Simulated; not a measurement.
# Se4Ag4Bi4, PBE with spin-orbit coupling: a self-consistent calculation at fixed positions

Program: an electronic-structure code (development build), plane waves with its own PAW datasets. The cell is a known structure type with other elements put in, at an estimated volume. It was generated, and needn't be a real material.

## Input

Lengths are in Å, energies in eV and positions fractional. Keys for the starting density, mixing and convergence are left out.

```yaml
crystal:
  lattice:
    - [7.671438, 0.0, 0.0]
    - [0.0, 4.758988, 0.0]
    - [0.0, 0.0, 8.917652]
  atoms:
    - { symbol: Se, position: [0.3179, 0.25, 0.1048] }
    - { symbol: Se, position: [0.1821, 0.75, 0.6048] }
    - { symbol: Se, position: [0.8179, 0.25, 0.3952] }
    - { symbol: Se, position: [0.6821, 0.75, 0.8952] }
    - { symbol: Ag, position: [0.6706, 0.25, 0.0822] }
    - { symbol: Ag, position: [0.8294, 0.75, 0.5822] }
    - { symbol: Ag, position: [0.1706, 0.25, 0.4178] }
    - { symbol: Ag, position: [0.3294, 0.75, 0.9178] }
    - { symbol: Bi, position: [0.5005, 0.25, 0.6772] }
    - { symbol: Bi, position: [0.9995, 0.75, 0.1772] }
    - { symbol: Bi, position: [0.0005, 0.25, 0.8228] }
    - { symbol: Bi, position: [0.4995, 0.75, 0.3228] }
kpoints:
  mp_grid: { grid: [3, 4, 2], shift: [0.0, 0.5, 0.0] }
magnetization:
  noncollinear: true
  spin_orbit: true
scf:
  occupations: { method: fermi_dirac }
hamiltonian:
  pseudopotentials: { kind: paw_fr }
  xc: pbe
basis:
  ecutwfc: 420
```

## Result

- Free energy: -102001.3653 eV per cell, -8500.1138 eV per atom (its zero depends on the PAW datasets)
- Energy extrapolated to zero smearing: -102001.2897 eV per cell
- Valence electrons: 200
- k-points at the start of the run: 8
- Spin: spinor wavefunctions, with every site's spin moment under 0.01 μB

Electrons near each atom are the smooth valence density's integral over a sphere (radii in Å: Se 1.40, Ag 1.40, Bi 1.40). The spheres may overlap, only waves up to 11 Å⁻¹ are summed, and the values aren't ionic charges.

| Atom | Electrons |
|---|---|
| Se 1 | 14.82 |
| Se 2 | 14.82 |
| Se 3 | 14.82 |
| Se 4 | 14.82 |
| Ag 5 | 17.89 |
| Ag 6 | 17.89 |
| Ag 7 | 17.89 |
| Ag 8 | 17.89 |
| Bi 9 | 12.65 |
| Bi 10 | 12.65 |
| Bi 11 | 12.65 |
| Bi 12 | 12.65 |

Long-wave Fourier components of the smooth valence density, as its integral over the cell times exp(-iG·r), in electrons:

| h k l | d, Å | Re | Im |
|---|---|---|---|
| 1 0 1 | 5.816 | -25.0 | 0.00 |
| 1 0 -1 | 5.816 | -25.0 | 0.00 |
| 0 0 2 | 4.459 | 18.8 | 0.00 |
| 0 1 1 | 4.199 | -24.3 | 0.00 |
| 0 1 -1 | 4.199 | 24.3 | 0.00 |
| 1 0 2 | 3.855 | 0.34 | 0.00 |
| 1 0 -2 | 3.855 | -0.34 | 0.00 |
| 2 0 0 | 3.836 | -25.1 | 0.00 |
| 1 1 1 | 3.683 | 8.51 | 0.00 |
| 1 1 -1 | 3.683 | 8.51 | 0.00 |
| 1 -1 1 | 3.683 | -8.51 | 0.00 |
| 1 -1 -1 | 3.683 | -8.51 | 0.00 |
| 2 0 1 | 3.524 | -1.05 | 0.00 |
| 2 0 -1 | 3.524 | 1.05 | 0.00 |

This state isn't known to be the ground state.
